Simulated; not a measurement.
# Li2PbCd, r2SCAN: a self-consistent calculation at fixed positions

Program: an electronic-structure code (development build), plane waves with its own PAW datasets. The cell is a crystal's, with a point defect. It was generated, and needn't be a real material.

## Input

Lengths are in Å, energies in eV and positions fractional. Keys for the starting density, mixing and convergence are left out.

```yaml
crystal:
  lattice:
    - [-0.003263, 3.415143, 3.446736]
    - [3.279859, 0.049158, 3.394316]
    - [3.29989, 3.382753, 0.029127]
  atoms:
    - { symbol: Li, position: [0.229166, 0.282578, 0.171747] }
    - { symbol: Pb, position: [0.992833, 0.045944, 0.953707] }
    - { symbol: Li, position: [0.715551, 0.840048, 0.726697] }
    - { symbol: Cd, position: [0.544119, 0.405569, 0.565459] }
kpoints:
  mp_grid: { grid: [5, 5, 5], shift: [0.0, 0.5, 0.0] }
magnetization:
  spin_polarized: false
scf:
  occupations: { method: fermi_dirac }
  lower_state_search: "off"
hamiltonian:
  pseudopotentials: { kind: paw }
  xc: r2scan
basis:
  ecutwfc: 500
```

## Result

- Free energy: -20599.5210 eV per cell, -5149.8803 eV per atom (its zero depends on the PAW datasets)
- Energy extrapolated to zero smearing: -20599.5050 eV per cell
- Valence electrons: 40
- k-points at the start of the run: 63
- Spin: not polarised

Electrons near each atom are the smooth valence density's integral over a sphere (radii in Å: Li 1.40, Pb 1.40, Cd 1.40). The spheres may overlap, only waves up to 11 Å⁻¹ are summed, and the values aren't ionic charges.

| Atom | Electrons |
|---|---|
| Li 1 | 2.88 |
| Pb 2 | 12.18 |
| Li 3 | 3.04 |
| Cd 4 | 18.84 |

Long-wave Fourier components of the smooth valence density, as its integral over the cell times exp(-iG·r), in electrons:

| h k l | d, Å | Re | Im |
|---|---|---|---|
| 1 0 0 | 3.908 | -5.67 | 4.66 |
| 1 1 1 | 3.903 | -7.35 | 1.78 |
| 0 0 1 | 3.860 | -4.46 | 9.16 |
| 0 1 0 | 3.829 | -3.12 | -11.6 |
| 1 1 0 | 3.405 | 18.2 | 3.35 |
| 1 0 1 | 3.374 | 15.7 | -8.34 |
| 0 1 1 | 3.291 | 18.6 | 2.87 |
| 2 1 1 | 2.426 | 19.2 | -2.74 |
| 1 0 -1 | 2.375 | 19.5 | -0.31 |
| 0 1 -1 | 2.368 | 13.0 | 4.27 |
| 1 1 2 | 2.362 | 17.4 | -2.39 |
| 1 2 1 | 2.358 | 17.7 | 3.23 |
| 1 -1 0 | 2.350 | 14.9 | -5.00 |
| 2 1 0 | 2.062 | -5.50 | -1.24 |

This state isn't known to be the ground state.
